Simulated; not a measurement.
# W4S4Nb4, r2SCAN: a self-consistent calculation at fixed positions

Program: an electronic-structure code (development build), plane waves with its own PAW datasets. The cell is disordered. It was generated, and needn't be a real material.

## Input

Lengths are in Å, energies in eV and positions fractional. Keys for the starting density, mixing and convergence are left out.

```yaml
crystal:
  lattice:
    - [8.034589, -0.925104, 0.722486]
    - [-0.397871, 4.558881, 0.13474]
    - [0.618939, -0.58306, 7.374167]
  atoms:
    - { symbol: W, position: [0.747187, 0.236107, 0.50232] }
    - { symbol: W, position: [0.57031, 0.79326, 0.827679] }
    - { symbol: W, position: [0.952614, 0.905958, 0.715867] }
    - { symbol: W, position: [0.357995, 0.144632, 0.139761] }
    - { symbol: S, position: [0.920411, 0.89059, 0.192282] }
    - { symbol: S, position: [0.111509, 0.453468, 0.628167] }
    - { symbol: S, position: [0.38705, 0.709326, 0.554552] }
    - { symbol: S, position: [0.073545, 0.29066, 0.335032] }
    - { symbol: Nb, position: [0.147812, 0.571634, 0.013684] }
    - { symbol: Nb, position: [0.581265, 0.730756, 0.229346] }
    - { symbol: Nb, position: [0.782355, 0.36767, 0.949041] }
    - { symbol: Nb, position: [0.351823, 0.209765, 0.735771] }
kpoints:
  mp_grid: { grid: [3, 4, 3], shift: [0.5, 0.5, 0.0] }
magnetization:
  spin_polarized: false
scf:
  occupations: { method: gaussian, width: 0.0253 }
  lower_state_search: "off"
hamiltonian:
  pseudopotentials: { kind: paw }
  xc: r2scan
basis:
  ecutwfc: 500
```

## Result

- Free energy: -63453.7017 eV per cell, -5287.8085 eV per atom (its zero depends on the PAW datasets)
- Energy extrapolated to zero smearing: -63453.7004 eV per cell
- Valence electrons: 132
- k-points at the start of the run: 18
- Spin: not polarised

Electrons near each atom are the smooth valence density's integral over a sphere (radii in Å: W 1.40, S 1.32, Nb 1.40). The spheres may overlap, only waves up to 11 Å⁻¹ are summed, and the values aren't ionic charges.

| Atom | Electrons |
|---|---|
| W 1 | 11.85 |
| W 2 | 12.02 |
| W 3 | 12.01 |
| W 4 | 11.99 |
| S 5 | 5.27 |
| S 6 | 5.48 |
| S 7 | 5.44 |
| S 8 | 5.44 |
| Nb 9 | 11.02 |
| Nb 10 | 11.03 |
| Nb 11 | 10.97 |
| Nb 12 | 11.10 |

Long-wave Fourier components of the smooth valence density, as its integral over the cell times exp(-iG·r), in electrons:

| h k l | d, Å | Re | Im |
|---|---|---|---|
| 1 0 0 | 7.842 | -5.94 | 3.65 |
| 0 0 1 | 7.300 | 12.3 | 12.6 |
| 1 0 1 | 5.872 | -5.40 | -2.01 |
| 1 0 -1 | 4.936 | -1.94 | -9.45 |
| 0 1 0 | 4.488 | 2.07 | -3.78 |
| 1 -1 0 | 4.260 | -0.44 | 7.71 |
| 2 0 0 | 3.921 | -0.54 | 3.11 |
| 1 -1 1 | 3.877 | 0.87 | -6.44 |
| 0 1 -1 | 3.860 | -5.72 | 4.34 |
| 0 1 1 | 3.787 | -6.88 | 9.79 |
| 2 0 1 | 3.733 | -8.26 | -1.55 |
| 0 0 2 | 3.650 | -8.74 | -10.1 |
| 1 1 0 | 3.610 | -8.94 | -1.52 |
| 1 0 2 | 3.552 | -5.92 | 3.81 |

This state isn't known to be the ground state.
